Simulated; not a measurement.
# Ni2TmSn, a composed functional: a self-consistent calculation at fixed positions

Program: an electronic-structure code (development build), plane waves with its own PAW datasets. The cell is a known structure type with other elements put in, at an estimated volume. It was generated, and needn't be a real material.

## Input

Lengths are in Å, energies in eV and positions fractional. Keys for the starting density, mixing and convergence are left out.

```yaml
crystal:
  lattice:
    - [0.0, 3.195918, 3.195918]
    - [3.195918, 0.0, 3.195918]
    - [3.195918, 3.195918, 0.0]
  atoms:
    - { symbol: Ni, position: [0.25, 0.25, 0.25] }
    - { symbol: Ni, position: [0.75, 0.75, 0.75] }
    - { symbol: Tm, position: [0.5, 0.5, 0.5] }
    - { symbol: Sn, position: [0.0, 0.0, 0.0] }
kpoints:
  mp_grid: { grid: [5, 5, 5], shift: [0.0, 0.0, 0.0] }
magnetization:
  spin_polarized: false
scf:
  occupations: { method: fermi_dirac }
  lower_state_search: "off"
hamiltonian:
  pseudopotentials: { kind: paw }
  xc: { exchange: { rpbe: 0.12, pbe: 0.88 }, correlation: lda }
basis:
  ecutwfc: 420
```

## Result

- Free energy: -30817.7174 eV per cell, -7704.4294 eV per atom (its zero depends on the PAW datasets)
- Energy extrapolated to zero smearing: -30817.4898 eV per cell
- Valence electrons: 73
- k-points at the start of the run: 10
- Spin: not polarised

Electrons near each atom are the smooth valence density's integral over a sphere (radii in Å: Ni 1.38, Tm 1.40, Sn 1.40). The spheres may overlap, only waves up to 11 Å⁻¹ are summed, and the values aren't ionic charges.

| Atom | Electrons |
|---|---|
| Ni 1 | 17.67 |
| Ni 2 | 17.67 |
| Tm 3 | 21.13 |
| Sn 4 | 12.48 |

Long-wave Fourier components of the smooth valence density, as its integral over the cell times exp(-iG·r), in electrons:

| h k l | d, Å | Re | Im |
|---|---|---|---|
| 0 0 1 | 3.690 | -8.00 | 0.00 |
| 0 1 0 | 3.690 | -8.00 | 0.00 |
| 1 0 0 | 3.690 | -8.00 | 0.00 |
| 1 1 1 | 3.690 | -8.00 | 0.00 |
| 0 1 1 | 3.196 | -3.18 | 0.00 |
| 1 0 1 | 3.196 | -3.18 | 0.00 |
| 1 1 0 | 3.196 | -3.18 | 0.00 |
| 0 1 -1 | 2.260 | 42.1 | 0.00 |
| 1 0 -1 | 2.260 | 42.1 | 0.00 |
| 1 1 2 | 2.260 | 42.1 | 0.00 |
| 1 -1 0 | 2.260 | 42.1 | 0.00 |
| 1 2 1 | 2.260 | 42.1 | 0.00 |
| 2 1 1 | 2.260 | 42.1 | 0.00 |
| 0 1 2 | 1.927 | -6.26 | 0.00 |

This state isn't known to be the ground state.
